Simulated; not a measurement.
# Pb2F2Cl2, a composed functional: a self-consistent calculation at fixed positions

Program: an electronic-structure code (development build), plane waves with its own PAW datasets. The cell is a known structure type with other elements put in, at an estimated volume. It was generated, and needn't be a real material.

## Input

Lengths are in Å, energies in eV and positions fractional. Keys for the starting density, mixing and convergence are left out.

```yaml
crystal:
  lattice:
    - [4.119396, 0.0, 0.0]
    - [0.0, 4.119396, 0.0]
    - [0.0, 0.0, 7.479956]
  atoms:
    - { symbol: Pb, position: [0.0, 0.5, 0.195] }
    - { symbol: Pb, position: [0.5, 0.0, 0.805] }
    - { symbol: F, position: [0.0, 0.0, 0.0] }
    - { symbol: F, position: [0.5, 0.5, 0.0] }
    - { symbol: Cl, position: [0.0, 0.5, 0.65] }
    - { symbol: Cl, position: [0.5, 0.0, 0.35] }
kpoints:
  mp_grid: { grid: [5, 5, 3], shift: [0.5, 0.5, 0.5] }
magnetization:
  spin_polarized: false
scf:
  occupations: { method: fermi_dirac }
  lower_state_search: "off"
hamiltonian:
  pseudopotentials: { kind: paw }
  xc:
    exchange: { pbe: { weight: 1.0, kappa: 0.928, mu: 0.2005 } }
    correlation: pbe
basis:
  ecutwfc: 420
```

## Result

- Free energy: -27526.5787 eV per cell, -4587.7631 eV per atom (its zero depends on the PAW datasets)
- Energy extrapolated to zero smearing: -27526.5787 eV per cell
- Valence electrons: 56
- k-points at the start of the run: 12
- Spin: not polarised

Electrons near each atom are the smooth valence density's integral over a sphere (radii in Å: Pb 1.40, F 0.96, Cl 1.28). The spheres may overlap, only waves up to 11 Å⁻¹ are summed, and the values aren't ionic charges.

| Atom | Electrons |
|---|---|
| Pb 1 | 11.72 |
| Pb 2 | 11.72 |
| F 3 | 6.68 |
| F 4 | 6.68 |
| Cl 5 | 6.18 |
| Cl 6 | 6.18 |

Long-wave Fourier components of the smooth valence density, as its integral over the cell times exp(-iG·r), in electrons:

| h k l | d, Å | Re | Im |
|---|---|---|---|
| 0 0 1 | 7.480 | 14.3 | 0.00 |
| 0 0 2 | 3.740 | -4.61 | 0.00 |
| 0 1 1 | 3.608 | 0.00 | 9.26 |
| 0 1 -1 | 3.608 | 0.00 | -9.26 |
| 1 0 1 | 3.608 | 0.00 | -9.26 |
| 1 0 -1 | 3.608 | 0.00 | 9.26 |
| 1 1 0 | 2.913 | -10.4 | 0.00 |
| 1 -1 0 | 2.913 | -10.4 | 0.00 |
| 0 1 2 | 2.769 | 0.00 | 14.6 |
| 0 1 -2 | 2.769 | 0.00 | -14.6 |
| 1 0 2 | 2.769 | 0.00 | -14.6 |
| 1 0 -2 | 2.769 | 0.00 | 14.6 |
| 1 1 1 | 2.714 | 9.37 | 0.00 |
| 1 1 -1 | 2.714 | 9.37 | 0.00 |

This state isn't known to be the ground state.
